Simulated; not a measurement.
# O2LiCr, PBE: a self-consistent calculation at fixed positions

Program: an electronic-structure code (development build), plane waves with its own PAW datasets. The cell is strained, with displaced atoms. It was generated, and needn't be a real material.

## Input

Lengths are in Å, energies in eV and positions fractional. Keys for the starting density, mixing and convergence are left out.

```yaml
crystal:
  lattice:
    - [3.003328, 0.025224, 0.037477]
    - [-1.479819, 2.571083, -0.135363]
    - [0.047581, -1.94576, 4.784817]
  atoms:
    - { symbol: O, position: [0.244999, 0.409862, 0.6717] }
    - { symbol: O, position: [0.733073, 0.460029, 0.242709] }
    - { symbol: Li, position: [0.08357, 0.128552, 0.025952] }
    - { symbol: Cr, position: [0.559839, 0.070225, 0.575133] }
kpoints:
  mp_grid: { grid: [7, 8, 4], shift: [0.5, 0.0, 0.0] }
magnetization:
  spin_polarized: false
scf:
  occupations: { method: fermi_dirac }
  lower_state_search: "off"
hamiltonian:
  pseudopotentials: { kind: paw }
  xc: pbe
basis:
  ecutwfc: 420
```

## Result

- Free energy: -4717.2167 eV per cell, -1179.3042 eV per atom (its zero depends on the PAW datasets)
- Energy extrapolated to zero smearing: -4717.1440 eV per cell
- Valence electrons: 29
- k-points at the start of the run: 114
- Spin: not polarised

Electrons near each atom are the smooth valence density's integral over a sphere (radii in Å: O 0.95, Li 1.40, Cr 1.40). The spheres may overlap, only waves up to 11 Å⁻¹ are summed, and the values aren't ionic charges.

| Atom | Electrons |
|---|---|
| O 1 | 5.95 |
| O 2 | 5.59 |
| Li 3 | 3.71 |
| Cr 4 | 14.93 |

Long-wave Fourier components of the smooth valence density, as the integral over the cell of the density times exp(-iG·r), in electrons:

| h k l | d, Å | Re | Im |
|---|---|---|---|
| 0 0 1 | 4.691 | -10.2 | 4.07 |
| 0 1 -1 | 2.575 | -6.49 | -1.25 |
| 1 0 0 | 2.560 | -6.59 | 2.20 |
| 1 -1 0 | 2.500 | -5.15 | -0.57 |
| 1 -1 1 | 2.472 | 1.46 | -2.49 |
| 1 0 -1 | 2.470 | 2.38 | 1.68 |
| 0 1 0 | 2.349 | 1.54 | -7.48 |
| 0 0 2 | 2.345 | 0.35 | -10.3 |
| 0 1 -2 | 2.176 | 14.1 | 1.93 |
| 1 0 1 | 2.075 | 11.6 | -4.08 |
| 1 -1 -1 | 2.011 | 11.6 | 0.88 |
| 1 -1 2 | 1.968 | -1.26 | 5.23 |
| 1 0 -2 | 1.939 | -1.56 | -4.93 |
| 0 1 1 | 1.818 | -1.27 | 4.72 |

This state isn't known to be the ground state. Spin polarisation was switched off, and a magnetic state may lie much lower.
